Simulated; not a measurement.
# Th2Sb2, PBE: a self-consistent calculation at fixed positions

Program: an electronic-structure code (development build), plane waves with its own PAW datasets. The cell is strained, with displaced atoms. It was generated, and needn't be a real material.

## Input

Lengths are in Å, energies in eV and positions fractional. Keys for the starting density, mixing and convergence are left out.

```yaml
crystal:
  lattice:
    - [-3.10623, -0.002946, 3.097716]
    - [3.107213, -0.010406, 3.098698]
    - [-0.00746, 6.206034, -0.013352]
  atoms:
    - { symbol: Th, position: [0.969571, 0.989925, 0.026475] }
    - { symbol: Th, position: [0.495627, 0.523141, 0.517199] }
    - { symbol: Sb, position: [0.990236, 0.002656, 0.511567] }
    - { symbol: Sb, position: [0.474418, 0.508377, 0.001254] }
kpoints:
  mp_grid: { grid: [4, 4, 3], shift: [0.5, 0.0, 0.5] }
magnetization:
  spin_polarized: false
scf:
  occupations: { method: fermi_dirac }
  lower_state_search: "off"
hamiltonian:
  pseudopotentials: { kind: paw }
  xc: pbe
basis:
  ecutwfc: 420
```

## Result

- Free energy: -39439.6527 eV per cell, -9859.9132 eV per atom (its zero depends on the PAW datasets)
- Energy extrapolated to zero smearing: -39439.5992 eV per cell
- Valence electrons: 54
- k-points at the start of the run: 24
- Spin: not polarised

Electrons near each atom are the smooth valence density's integral over a sphere (radii in Å: Th 1.40, Sb 1.40). The spheres may overlap, only waves up to 11 Å⁻¹ are summed, and the values aren't ionic charges.

| Atom | Electrons |
|---|---|
| Th 1 | 8.57 |
| Th 2 | 8.58 |
| Sb 3 | 13.45 |
| Sb 4 | 13.44 |

Long-wave Fourier components of the smooth valence density, as its integral over the cell times exp(-iG·r), in electrons:

| h k l | d, Å | Re | Im |
|---|---|---|---|
| 0 0 1 | 6.206 | -0.04 | 0.33 |
| 0 1 0 | 4.388 | 0.07 | 1.85 |
| 1 0 0 | 4.387 | 0.00 | -0.03 |
| 0 1 -1 | 3.591 | -10.2 | 0.89 |
| 1 0 -1 | 3.584 | -10.2 | -0.55 |
| 1 0 1 | 3.580 | -9.97 | -1.74 |
| 0 1 1 | 3.575 | -10.2 | -0.31 |
| 1 -1 0 | 3.107 | 26.1 | 3.87 |
| 0 0 2 | 3.103 | 25.9 | -3.65 |
| 1 1 0 | 3.098 | 26.1 | 1.93 |
| 1 -1 1 | 2.781 | -0.17 | 1.33 |
| 1 1 -1 | 2.777 | -0.27 | 1.31 |
| 1 -1 -1 | 2.775 | -0.12 | 0.61 |
| 1 1 1 | 2.767 | 0.02 | 2.04 |

This state isn't known to be the ground state.
